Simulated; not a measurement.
# As2Rb2H4O8, a composed functional: a self-consistent calculation at fixed positions

Program: an electronic-structure code (development build), plane waves with its own PAW datasets. The cell is a known structure type with other elements put in, at an estimated volume, with no exact symmetry. It was generated, and needn't be a real material.

## Input

Lengths are in Å, energies in eV and positions fractional. Keys for the starting density, mixing and convergence are left out.

```yaml
crystal:
  lattice:
    - [6.06529987, 0.01166514, 4.40552289]
    - [-0.01245935, 6.17505846, 0.03274735]
    - [-1.62172017, 0.02722804, 4.49431575]
  atoms:
    - { symbol: As, position: [0.243495, 0.748535, 0.291126] }
    - { symbol: As, position: [0.758984, 0.252413, 0.703536] }
    - { symbol: Rb, position: [0.257577, 0.247427, 0.79356] }
    - { symbol: Rb, position: [0.735847, 0.741849, 0.210683] }
    - { symbol: H, position: [0.413932, 0.753032, 0.791181] }
    - { symbol: H, position: [0.581615, 0.248, 0.211829] }
    - { symbol: O, position: [0.39889, 0.747752, 0.993136] }
    - { symbol: O, position: [0.60218, 0.251644, 0.993633] }
    - { symbol: O, position: [0.341516, 0.75234, 0.519894] }
    - { symbol: O, position: [0.664509, 0.247672, 0.47593] }
    - { symbol: H, position: [0.00212, 0.499701, 0.492988] }
    - { symbol: H, position: [0.999823, 0.997738, 0.495211] }
    - { symbol: O, position: [0.132446, 0.548806, 0.285196] }
    - { symbol: O, position: [0.871309, 0.049443, 0.708397] }
    - { symbol: O, position: [0.868364, 0.450089, 0.715658] }
    - { symbol: O, position: [0.129196, 0.951304, 0.285344] }
kpoints:
  mp_grid: { grid: [3, 3, 4], shift: [0.0, 0.0, 0.0] }
magnetization:
  spin_polarized: false
scf:
  occupations: { method: fermi_dirac }
  lower_state_search: "off"
hamiltonian:
  pseudopotentials: { kind: paw }
  xc: { exchange: b88, correlation: lyp }
basis:
  ecutwfc: 420
```

## Result

- Free energy: -20902.5176 eV per cell, -1306.4073 eV per atom (its zero depends on the PAW datasets)
- Energy extrapolated to zero smearing: -20902.5176 eV per cell
- Valence electrons: 100
- k-points at the start of the run: 19
- Spin: not polarised

Electrons near each atom are the smooth valence density's integral over a sphere (radii in Å: As 1.40, Rb 1.40, H 0.66, O 0.95). The spheres may overlap, only waves up to 11 Å⁻¹ are summed, and the values aren't ionic charges.

| Atom | Electrons |
|---|---|
| As 1 | 20.07 |
| As 2 | 20.44 |
| Rb 3 | 7.45 |
| Rb 4 | 7.45 |
| H 5 | 1.13 |
| H 6 | 0.94 |
| O 7 | 6.19 |
| O 8 | 6.17 |
| O 9 | 6.14 |
| O 10 | 6.19 |
| H 11 | 0.75 |
| H 12 | 0.78 |
| O 13 | 6.15 |
| O 14 | 6.12 |
| O 15 | 6.16 |
| O 16 | 6.11 |

Long-wave Fourier components of the smooth valence density, as its integral over the cell times exp(-iG·r), in electrons:

| h k l | d, Å | Re | Im |
|---|---|---|---|
| 1 0 0 | 7.200 | 0.87 | 0.08 |
| 0 1 0 | 6.175 | -0.48 | -0.07 |
| 1 -1 0 | 4.688 | -32.8 | 0.22 |
| 1 1 0 | 4.687 | 33.2 | -1.14 |
| 0 0 1 | 4.589 | -9.20 | 0.09 |
| 1 0 1 | 4.475 | -33.0 | -0.65 |
| 0 1 1 | 3.703 | 34.2 | 0.50 |
| 0 1 -1 | 3.664 | -35.0 | 0.04 |
| 1 1 1 | 3.642 | -5.63 | -0.01 |
| 1 -1 1 | 3.605 | 6.11 | -0.55 |
| 2 0 0 | 3.600 | -32.9 | 0.09 |
| 1 0 -1 | 3.458 | 15.6 | -0.69 |
| 2 0 1 | 3.316 | -14.4 | -0.18 |
| 2 -1 0 | 3.110 | 10.1 | -0.33 |

This state isn't known to be the ground state.
